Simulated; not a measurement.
# Tl2HgGeSe4, r2SCAN: a self-consistent calculation at fixed positions

Program: an electronic-structure code (development build), plane waves with its own PAW datasets. The cell is a slab in vacuum. It was generated, and needn't be a real material.

## Input

Lengths are in Å, energies in eV and positions fractional. Keys for the starting density, mixing and convergence are left out.

```yaml
crystal:
  lattice:
    - [6.49675, 0.0, 0.0]
    - [0.076483, -11.11697, 0.0]
    - [0.0, 0.0, 19.27186263]
  atoms:
    - { symbol: Tl, position: [0.345517, 0.688384, 0.51101137] }
    - { symbol: Tl, position: [0.346533, 0.199315, 0.51398523] }
    - { symbol: Hg, position: [0.974837, 0.44687, 0.44119439] }
    - { symbol: Ge, position: [0.965578, 0.938335, 0.44105752] }
    - { symbol: Se, position: [0.11871, 0.947763, 0.55894248] }
    - { symbol: Se, position: [0.845944, 0.629695, 0.52330623] }
    - { symbol: Se, position: [0.60055, 0.95356, 0.45774128] }
    - { symbol: Se, position: [0.839307, 0.265673, 0.52012361] }
kpoints:
  mp_grid: { grid: [3, 2, 1], shift: [0.5, 0.5, 0.0] }
magnetization:
  spin_polarized: false
scf:
  occupations: { method: fermi_dirac }
  lower_state_search: "off"
hamiltonian:
  pseudopotentials: { kind: paw }
  xc: r2scan
efield:
  axis: 3
  dipole_correction: true
basis:
  ecutwfc: 500
```

## Result

- Free energy: -62957.1999 eV per cell, -7869.6500 eV per atom (its zero depends on the PAW datasets)
- Energy extrapolated to zero smearing: -62957.0411 eV per cell
- Valence electrons: 124
- k-points at the start of the run: 3
- Spin: not polarised

Electrons near each atom are the smooth valence density's integral over a sphere (radii in Å: Tl 1.40, Hg 1.40, Ge 1.40, Se 1.40). The spheres may overlap, only waves up to 11 Å⁻¹ are summed, and the values aren't ionic charges.

| Atom | Electrons |
|---|---|
| Tl 1 | 11.09 |
| Tl 2 | 11.09 |
| Hg 3 | 18.46 |
| Ge 4 | 12.61 |
| Se 5 | 14.82 |
| Se 6 | 14.74 |
| Se 7 | 14.85 |
| Se 8 | 14.73 |

Long-wave Fourier components of the smooth valence density, as its integral over the cell times exp(-iG·r), in electrons:

| h k l | d, Å | Re | Im |
|---|---|---|---|
| 0 0 1 | 19.272 | -118 | -4.18 |
| 0 1 0 | 11.117 | 11.1 | 3.87 |
| 0 0 2 | 9.636 | 102 | 7.07 |
| 0 1 1 | 9.630 | -10.4 | -1.84 |
| 0 1 -1 | 9.630 | -9.44 | -5.02 |
| 0 1 2 | 7.281 | 7.53 | -0.23 |
| 0 1 -2 | 7.281 | 6.02 | 4.66 |
| 1 0 0 | 6.497 | 32.5 | 10.8 |
| 0 0 3 | 6.424 | -78.4 | -7.80 |
| 1 0 1 | 6.156 | -23.9 | -13.0 |
| 1 0 -1 | 6.156 | -35.7 | -8.20 |
| 1 1 0 | 5.626 | -8.19 | -12.4 |
| 1 -1 0 | 5.592 | -16.0 | -7.44 |
| 0 1 3 | 5.562 | -2.94 | 1.55 |

This state isn't known to be the ground state.
